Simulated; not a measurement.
# Fe5Dy, a composed functional: a self-consistent calculation at fixed positions

Program: an electronic-structure code (development build), plane waves with its own PAW datasets. The cell is disordered. It was generated, and needn't be a real material.

## Input

Lengths are in Å, energies in eV and positions fractional. Keys for the starting density, mixing and convergence are left out.

```yaml
crystal:
  lattice:
    - [4.240989, -0.030455, -1.424426]
    - [0.301931, 4.594826, 1.034422]
    - [0.449883, -0.920969, 4.380175]
  atoms:
    - { symbol: Fe, position: [0.536997, 0.675722, 0.282245] }
    - { symbol: Fe, position: [0.067935, 0.556308, 0.94197] }
    - { symbol: Fe, position: [0.284414, 0.092367, 0.062467] }
    - { symbol: Fe, position: [0.433139, 0.381174, 0.682122] }
    - { symbol: Fe, position: [0.678873, 0.90172, 0.855104] }
    - { symbol: Dy, position: [0.864544, 0.188718, 0.396392] }
kpoints:
  mp_grid: { grid: [4, 4, 4], shift: [0.0, 0.5, 0.5] }
magnetization:
  spin_polarized: false
scf:
  occupations: { method: fermi_dirac }
  lower_state_search: "off"
hamiltonian:
  pseudopotentials: { kind: paw }
  xc: { exchange: { rpw86: 0.8, b88: 0.2 }, correlation: pbesol }
basis:
  ecutwfc: 420
```

## Result

- Free energy: -33202.7656 eV per cell, -5533.7943 eV per atom (its zero depends on the PAW datasets)
- Energy extrapolated to zero smearing: -33202.2466 eV per cell
- Valence electrons: 100
- k-points at the start of the run: 32
- Spin: not polarised

Electrons near each atom are the smooth valence density's integral over a sphere (radii in Å: Fe 1.40, Dy 1.40). The spheres may overlap, only waves up to 11 Å⁻¹ are summed, and the values aren't ionic charges.

| Atom | Electrons |
|---|---|
| Fe 1 | 15.79 |
| Fe 2 | 15.69 |
| Fe 3 | 15.88 |
| Fe 4 | 15.79 |
| Fe 5 | 15.80 |
| Dy 6 | 18.17 |

Long-wave Fourier components of the smooth valence density, as its integral over the cell times exp(-iG·r), in electrons:

| h k l | d, Å | Re | Im |
|---|---|---|---|
| 0 1 0 | 4.718 | -0.41 | -6.83 |
| 0 0 1 | 4.394 | 12.6 | -0.12 |
| 1 0 0 | 4.370 | -11.6 | 2.77 |
| 1 0 -1 | 3.494 | 2.41 | -12.7 |
| 0 1 1 | 3.244 | 6.38 | 7.21 |
| 1 -1 0 | 3.225 | 7.30 | 18.7 |
| 0 1 -1 | 3.188 | 4.51 | 18.8 |
| 1 1 0 | 3.188 | -7.38 | 0.88 |
| 1 -1 -1 | 2.840 | -12.2 | -12.9 |
| 1 0 1 | 2.813 | 6.00 | -16.7 |
| 1 1 -1 | 2.777 | 0.17 | 17.2 |
| 1 1 1 | 2.420 | -57.2 | -7.39 |
| 1 -1 1 | 2.412 | -1.66 | -7.88 |
| 0 2 0 | 2.359 | 1.93 | -11.3 |

This state isn't known to be the ground state.
